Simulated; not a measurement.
# Hg2La2Cs2Se6, r2SCAN with spin-orbit coupling: a self-consistent calculation at fixed positions

Program: an electronic-structure code (development build), plane waves with its own PAW datasets. The cell is strained, with displaced atoms. It was generated, and needn't be a real material.

## Input

Lengths are in Å, energies in eV and positions fractional. Keys for the starting density, mixing and convergence are left out.

```yaml
crystal:
  lattice:
    - [4.403437, -0.059278, -0.061791]
    - [2.307659, -7.905791, -0.072275]
    - [0.16016, -0.060013, -11.11506]
  atoms:
    - { symbol: Hg, position: [0.363944, 0.09343, 0.751345] }
    - { symbol: Hg, position: [0.621158, 0.923866, 0.235572] }
    - { symbol: La, position: [0.979548, 0.008241, 0.011468] }
    - { symbol: La, position: [0.118329, 0.984922, 0.471333] }
    - { symbol: Cs, position: [0.768271, 0.518069, 0.752354] }
    - { symbol: Cs, position: [0.266963, 0.507202, 0.220754] }
    - { symbol: Se, position: [0.444327, 0.240783, 0.948249] }
    - { symbol: Se, position: [0.629063, 0.731396, 0.461737] }
    - { symbol: Se, position: [0.662292, 0.762487, 0.066151] }
    - { symbol: Se, position: [0.396275, 0.231448, 0.556737] }
    - { symbol: Se, position: [0.022071, 0.883933, 0.745515] }
    - { symbol: Se, position: [0.96697, 0.123364, 0.247388] }
kpoints:
  mp_grid: { grid: [4, 3, 2], shift: [0.0, 0.0, 0.0] }
magnetization:
  noncollinear: true
  spin_orbit: true
scf:
  occupations: { method: cold, width: 0.0113 }
hamiltonian:
  pseudopotentials: { kind: paw_fr }
  xc: r2scan
basis:
  ecutwfc: 500
```

## Result

- Free energy: -84317.6822 eV per cell, -7026.4735 eV per atom (its zero depends on the PAW datasets)
- Energy extrapolated to zero smearing: -84317.6822 eV per cell
- Valence electrons: 176
- k-points at the start of the run: 14
- Spin: spinor wavefunctions, with every site's spin moment under 0.01 μB

Electrons near each atom are the smooth valence density's integral over a sphere (radii in Å: Hg 1.40, La 1.40, Cs 1.40, Se 1.40). The spheres may overlap, only waves up to 11 Å⁻¹ are summed, and the values aren't ionic charges.

| Atom | Electrons |
|---|---|
| Hg 1 | 18.72 |
| Hg 2 | 18.84 |
| La 3 | 8.30 |
| La 4 | 8.32 |
| Cs 5 | 6.69 |
| Cs 6 | 6.70 |
| Se 7 | 15.18 |
| Se 8 | 15.10 |
| Se 9 | 15.34 |
| Se 10 | 15.16 |
| Se 11 | 15.07 |
| Se 12 | 15.25 |

Long-wave Fourier components of the smooth valence density, as its integral over the cell times exp(-iG·r), in electrons:

| h k l | d, Å | Re | Im |
|---|---|---|---|
| 0 0 1 | 11.111 | 2.66 | -1.78 |
| 0 1 0 | 7.874 | 59.3 | -0.70 |
| 0 1 1 | 6.455 | 19.0 | -3.70 |
| 0 1 -1 | 6.394 | -14.6 | -0.18 |
| 0 0 2 | 5.556 | -15.0 | -9.10 |
| 0 1 2 | 4.561 | -18.1 | -0.68 |
| 0 1 -2 | 4.518 | -27.1 | 3.61 |
| 1 1 0 | 4.268 | -31.5 | 2.69 |
| 1 0 0 | 4.210 | -23.3 | 4.62 |
| 1 1 1 | 4.025 | -8.12 | 10.2 |
| 1 0 1 | 3.969 | 27.8 | 7.33 |
| 1 1 -1 | 3.945 | 9.91 | 12.9 |
| 0 2 0 | 3.937 | -13.3 | -7.91 |
| 1 0 -1 | 3.905 | -26.0 | 10.4 |

This state isn't known to be the ground state.
